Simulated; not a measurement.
# GeNaF6, a composed functional: a self-consistent calculation at fixed positions

Program: an electronic-structure code (development build), plane waves with its own PAW datasets. The cell is a known structure type with other elements put in, at an estimated volume. It was generated, and needn't be a real material.

## Input

Lengths are in Å, energies in eV and positions fractional. Keys for the starting density, mixing and convergence are left out.

```yaml
crystal:
  lattice:
    - [5.196577, 0.0, 0.0]
    - [-2.598288, 4.50037, 0.0]
    - [0.0, -3.000244, 4.80249]
  atoms:
    - { symbol: Ge, position: [0.0, 0.0, 0.0] }
    - { symbol: Na, position: [0.5, 0.0, 0.5] }
    - { symbol: F, position: [0.399, 0.214, 0.24] }
    - { symbol: F, position: [0.026, 0.425, 0.24] }
    - { symbol: F, position: [0.815, 0.841, 0.24] }
    - { symbol: F, position: [0.601, 0.786, 0.76] }
    - { symbol: F, position: [0.974, 0.575, 0.76] }
    - { symbol: F, position: [0.185, 0.159, 0.76] }
kpoints:
  mp_grid: { grid: [4, 5, 4], shift: [0.5, 0.5, 0.0] }
magnetization:
  spin_polarized: false
scf:
  occupations: { method: fermi_dirac }
  lower_state_search: "off"
hamiltonian:
  pseudopotentials: { kind: paw }
  xc: { exchange: { pbe: 0.6, slater: 0.4 }, correlation: vwn5 }
basis:
  ecutwfc: 420
```

## Result

- Free energy: -10619.8394 eV per cell, -1327.4799 eV per atom (its zero depends on the PAW datasets)
- Energy extrapolated to zero smearing: -10619.7027 eV per cell
- Valence electrons: 65
- k-points at the start of the run: 40
- Spin: not polarised

Electrons near each atom are the smooth valence density's integral over a sphere (radii in Å: Ge 1.40, Na 1.40, F 0.96). The spheres may overlap, only waves up to 11 Å⁻¹ are summed, and the values aren't ionic charges.

| Atom | Electrons |
|---|---|
| Ge 1 | 13.73 |
| Na 2 | 8.26 |
| F 3 | 6.61 |
| F 4 | 6.61 |
| F 5 | 6.61 |
| F 6 | 6.61 |
| F 7 | 6.61 |
| F 8 | 6.61 |

Long-wave Fourier components of the smooth valence density, as its integral over the cell times exp(-iG·r), in electrons:

| h k l | d, Å | Re | Im |
|---|---|---|---|
| 0 0 1 | 4.803 | 6.11 | 0.00 |
| 0 1 -1 | 4.296 | 10.7 | 0.00 |
| 1 0 0 | 4.296 | 10.7 | 0.00 |
| 1 -1 0 | 4.296 | 10.7 | 0.00 |
| 0 1 0 | 3.817 | 16.1 | 0.00 |
| 1 0 -1 | 3.817 | 16.1 | 0.00 |
| 1 -1 1 | 3.817 | 16.1 | 0.00 |
| 0 1 -2 | 2.812 | 17.6 | 0.00 |
| 1 -1 -1 | 2.812 | 17.6 | 0.00 |
| 1 0 1 | 2.812 | 17.6 | 0.00 |
| 1 1 -1 | 2.598 | 1.84 | 0.00 |
| 1 -2 1 | 2.598 | 1.84 | 0.00 |
| 2 -1 0 | 2.598 | 1.84 | 0.00 |
| 0 1 1 | 2.427 | -3.36 | 0.00 |

This state isn't known to be the ground state.
